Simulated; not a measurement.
# MnRh2, a composed functional: a self-consistent calculation at fixed positions

Program: an electronic-structure code (development build), plane waves with its own PAW datasets. The cell is a crystal's, with a point defect. It was generated, and needn't be a real material.

## Input

Lengths are in Å, energies in eV and positions fractional. Keys for the starting density, mixing and convergence are left out.

```yaml
crystal:
  lattice:
    - [-0.04689, 3.138994, 3.100842]
    - [3.116179, -0.087213, 3.141165]
    - [3.074721, 3.13786, -0.045756]
  atoms:
    - { symbol: Mn, position: [0.989739, 0.12567, 0.914167], spin: 4.5 }
    - { symbol: Rh, position: [0.229661, 0.174288, 0.264582], spin: 1.0 }
    - { symbol: Rh, position: [0.790528, 0.696746, 0.7169], spin: 1.0 }
kpoints:
  mp_grid: { grid: [3, 3, 3], shift: [0, 0, 0] }
magnetization:
  spin_polarized: true
scf:
  occupations: { method: fermi_dirac }
hamiltonian:
  pseudopotentials: { kind: paw }
  xc: { preset: r2scan0, exx: 0.09 }
basis:
  ecutwfc: 500
```

## Result

The hybrid ran on the mesh above. Its free energy and density were then corrected to a 5×5×5 mesh, by adding the change that an r2SCAN run showed between the two meshes.

- Free energy: -16729.5310 eV per cell, -5576.5103 eV per atom (its zero depends on the PAW datasets)
- Valence electrons: 49
- k-points at the start of the run: 14
- Spin: collinear
- Total spin moment of the cell: about 3.2 μB

Electrons near each atom are the smooth valence density's integral over a sphere (radii in Å: Mn 1.40, Rh 1.40). The spheres may overlap, only waves up to 11 Å⁻¹ are summed, and the values aren't ionic charges. The spin moments are the program's own, from other spheres that don't overlap.

| Atom | Electrons | Spin moment, μB |
|---|---|---|
| Mn 1 | 14.64 | 3.47 |
| Rh 2 | 16.08 | -0.06 |
| Rh 3 | 16.16 | -0.02 |

Long-wave Fourier components of the smooth valence density, as its integral over the cell times exp(-iG·r), in electrons:

| h k l | d, Å | Re | Im |
|---|---|---|---|
| 0 1 0 | 3.699 | 9.60 | -7.50 |
| 1 0 0 | 3.638 | 16.1 | 0.43 |
| 0 0 1 | 3.635 | 6.07 | 5.64 |
| 1 1 1 | 3.566 | 8.54 | -3.17 |
| 1 0 1 | 3.180 | -13.6 | 6.24 |
| 1 1 0 | 3.143 | -12.3 | -14.3 |
| 0 1 1 | 3.118 | -9.45 | -12.5 |
| 0 1 -1 | 2.267 | 16.7 | -2.81 |
| 1 -1 0 | 2.258 | 19.6 | -0.82 |
| 1 0 -1 | 2.216 | 21.8 | -5.56 |
| 1 2 1 | 2.211 | 15.1 | 4.23 |
| 2 1 1 | 2.206 | 22.0 | 3.84 |
| 1 1 2 | 2.196 | 21.4 | 9.58 |
| 1 -1 1 | 1.942 | 0.87 | 7.28 |

This state isn't known to be the ground state.
